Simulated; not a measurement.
# Cu6Si6Gd3, PBE: a self-consistent calculation at fixed positions

Program: an electronic-structure code (development build), plane waves with its own PAW datasets. The cell is a slab in vacuum. It was generated, and needn't be a real material.

## Input

Lengths are in Å, energies in eV and positions fractional. Keys for the starting density, mixing and convergence are left out.

```yaml
crystal:
  lattice:
    - [3.915848, 0.0, 0.0]
    - [0.035834, -3.925427, 0.0]
    - [0.0, 0.0, 23.496979]
  atoms:
    - { symbol: Cu, position: [0.693906, 0.182591, 0.184466] }
    - { symbol: Cu, position: [0.164849, 0.673267, 0.404243] }
    - { symbol: Cu, position: [0.680159, 0.201811, 0.615943] }
    - { symbol: Cu, position: [0.208412, 0.69058, 0.186674] }
    - { symbol: Cu, position: [0.649209, 0.192836, 0.40254] }
    - { symbol: Cu, position: [0.172361, 0.709257, 0.615273] }
    - { symbol: Si, position: [0.674695, 0.699171, 0.139095] }
    - { symbol: Si, position: [0.171807, 0.19848, 0.351654] }
    - { symbol: Si, position: [0.680928, 0.689863, 0.565462] }
    - { symbol: Si, position: [0.670349, 0.713406, 0.023931] }
    - { symbol: Si, position: [0.179537, 0.184255, 0.239624] }
    - { symbol: Si, position: [0.67495, 0.685083, 0.452904] }
    - { symbol: Gd, position: [0.178187, 0.204055, 0.080195] }
    - { symbol: Gd, position: [0.67523, 0.687207, 0.297214] }
    - { symbol: Gd, position: [0.149567, 0.188404, 0.511285] }
kpoints:
  mp_grid: { grid: [5, 5, 1], shift: [0.0, 0.5, 0.0] }
magnetization:
  spin_polarized: false
scf:
  occupations: { method: fermi_dirac }
  lower_state_search: "off"
hamiltonian:
  pseudopotentials: { kind: paw }
  xc: pbe
basis:
  ecutwfc: 420
```

## Result

- Free energy: -71545.3380 eV per cell, -4769.6892 eV per atom (its zero depends on the PAW datasets)
- Energy extrapolated to zero smearing: -71544.0827 eV per cell
- Valence electrons: 192
- k-points at the start of the run: 13
- Spin: not polarised

Electrons near each atom are the smooth valence density's integral over a sphere (radii in Å: Cu 1.40, Si 1.40, Gd 1.40). The spheres may overlap, only waves up to 11 Å⁻¹ are summed, and the values aren't ionic charges.

| Atom | Electrons |
|---|---|
| Cu 1 | 19.10 |
| Cu 2 | 19.09 |
| Cu 3 | 18.54 |
| Cu 4 | 19.10 |
| Cu 5 | 19.08 |
| Cu 6 | 18.55 |
| Si 7 | 3.86 |
| Si 8 | 3.72 |
| Si 9 | 3.70 |
| Si 10 | 2.94 |
| Si 11 | 3.58 |
| Si 12 | 3.73 |
| Gd 13 | 15.87 |
| Gd 14 | 15.90 |
| Gd 15 | 15.91 |

Long-wave Fourier components of the smooth valence density, as its integral over the cell times exp(-iG·r), in electrons:

| h k l | d, Å | Re | Im |
|---|---|---|---|
| 0 0 1 | 23.497 | -54.8 | -65.8 |
| 0 0 2 | 11.748 | 7.40 | -38.7 |
| 0 0 3 | 7.832 | -7.26 | 4.33 |
| 0 0 4 | 5.874 | -47.7 | 15.9 |
| 0 0 5 | 4.699 | 57.8 | -8.62 |
| 0 1 0 | 3.925 | 2.06 | -8.89 |
| 0 0 6 | 3.916 | -13.7 | -1.61 |
| 1 0 0 | 3.916 | 3.56 | -7.93 |
| 0 1 1 | 3.872 | 5.59 | 1.92 |
| 0 1 -1 | 3.872 | -2.74 | -4.66 |
| 1 0 1 | 3.862 | 1.72 | 3.03 |
| 1 0 -1 | 3.862 | -4.68 | -7.18 |
| 0 1 2 | 3.723 | -5.95 | -29.6 |
| 0 1 -2 | 3.723 | 20.3 | -13.5 |

This state isn't known to be the ground state.
